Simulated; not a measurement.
# SnTl2Cl6, a composed functional: a self-consistent calculation at fixed positions

Program: an electronic-structure code (development build), plane waves with its own PAW datasets. The cell matches entry 1010177 of the Crystallography Open Database, at 1.004 times its volume per atom.

## Input

Lengths are in Å, energies in eV and positions fractional. Keys for the starting density, mixing and convergence are left out.

```yaml
crystal:
  lattice:
    - [0.0, 4.992464, 4.992464]
    - [4.992464, 0.0, 4.992464]
    - [4.992464, 4.992464, 0.0]
  atoms:
    - { symbol: Sn, position: [0.0, 0.0, 0.0] }
    - { symbol: Tl, position: [0.25, 0.25, 0.25] }
    - { symbol: Tl, position: [0.75, 0.75, 0.75] }
    - { symbol: Cl, position: [0.76, 0.24, 0.24] }
    - { symbol: Cl, position: [0.24, 0.76, 0.24] }
    - { symbol: Cl, position: [0.24, 0.76, 0.76] }
    - { symbol: Cl, position: [0.76, 0.24, 0.76] }
    - { symbol: Cl, position: [0.24, 0.24, 0.76] }
    - { symbol: Cl, position: [0.76, 0.76, 0.24] }
kpoints:
  mp_grid: { grid: [2, 2, 2], shift: [0, 0, 0] }
magnetization:
  spin_polarized: false
scf:
  occupations: { method: fermi_dirac, width: 0.0759 }
hamiltonian:
  pseudopotentials: { kind: paw }
  xc:
    exchange: hjs_pbesol
    correlation: pbesol
    exx: { coeff: 0.331, omega: 0.275 }
basis:
  ecutwfc: 420
```

## Result

The hybrid ran on the mesh above. Its free energy and density were then corrected to a 3×3×3 mesh, by adding the change that a PBEsol run showed between the two meshes.

- Free energy: -35106.2414 eV per cell, -3900.6935 eV per atom (its zero depends on the PAW datasets)
- Valence electrons: 82
- k-points at the start of the run: 3
- Spin: not polarised

Electrons near each atom are the smooth valence density's integral over a sphere (radii in Å: Sn 1.40, Tl 1.40, Cl 1.28). The spheres may overlap, only waves up to 11 Å⁻¹ are summed, and the values aren't ionic charges.

| Atom | Electrons |
|---|---|
| Sn 1 | 12.39 |
| Tl 2 | 11.07 |
| Tl 3 | 11.07 |
| Cl 4 | 6.24 |
| Cl 5 | 6.24 |
| Cl 6 | 6.24 |
| Cl 7 | 6.24 |
| Cl 8 | 6.24 |
| Cl 9 | 6.24 |

Long-wave Fourier components of the smooth valence density, as its integral over the cell times exp(-iG·r), in electrons:

| h k l | d, Å | Re | Im |
|---|---|---|---|
| 0 0 1 | 5.765 | 13.7 | 0.00 |
| 0 1 0 | 5.765 | 13.7 | 0.00 |
| 1 0 0 | 5.765 | 13.7 | 0.00 |
| 1 1 1 | 5.765 | 13.7 | 0.00 |
| 0 1 1 | 4.992 | 2.11 | 0.00 |
| 1 0 1 | 4.992 | 2.11 | 0.00 |
| 1 1 0 | 4.992 | 2.11 | 0.00 |
| 0 1 -1 | 3.530 | 16.6 | 0.00 |
| 1 0 -1 | 3.530 | 16.6 | 0.00 |
| 1 1 2 | 3.530 | 16.6 | 0.00 |
| 1 2 1 | 3.530 | 16.6 | 0.00 |
| 1 -1 0 | 3.530 | 16.6 | 0.00 |
| 2 1 1 | 3.530 | 16.6 | 0.00 |
| 0 1 2 | 3.011 | 7.60 | 0.00 |

This state isn't known to be the ground state.
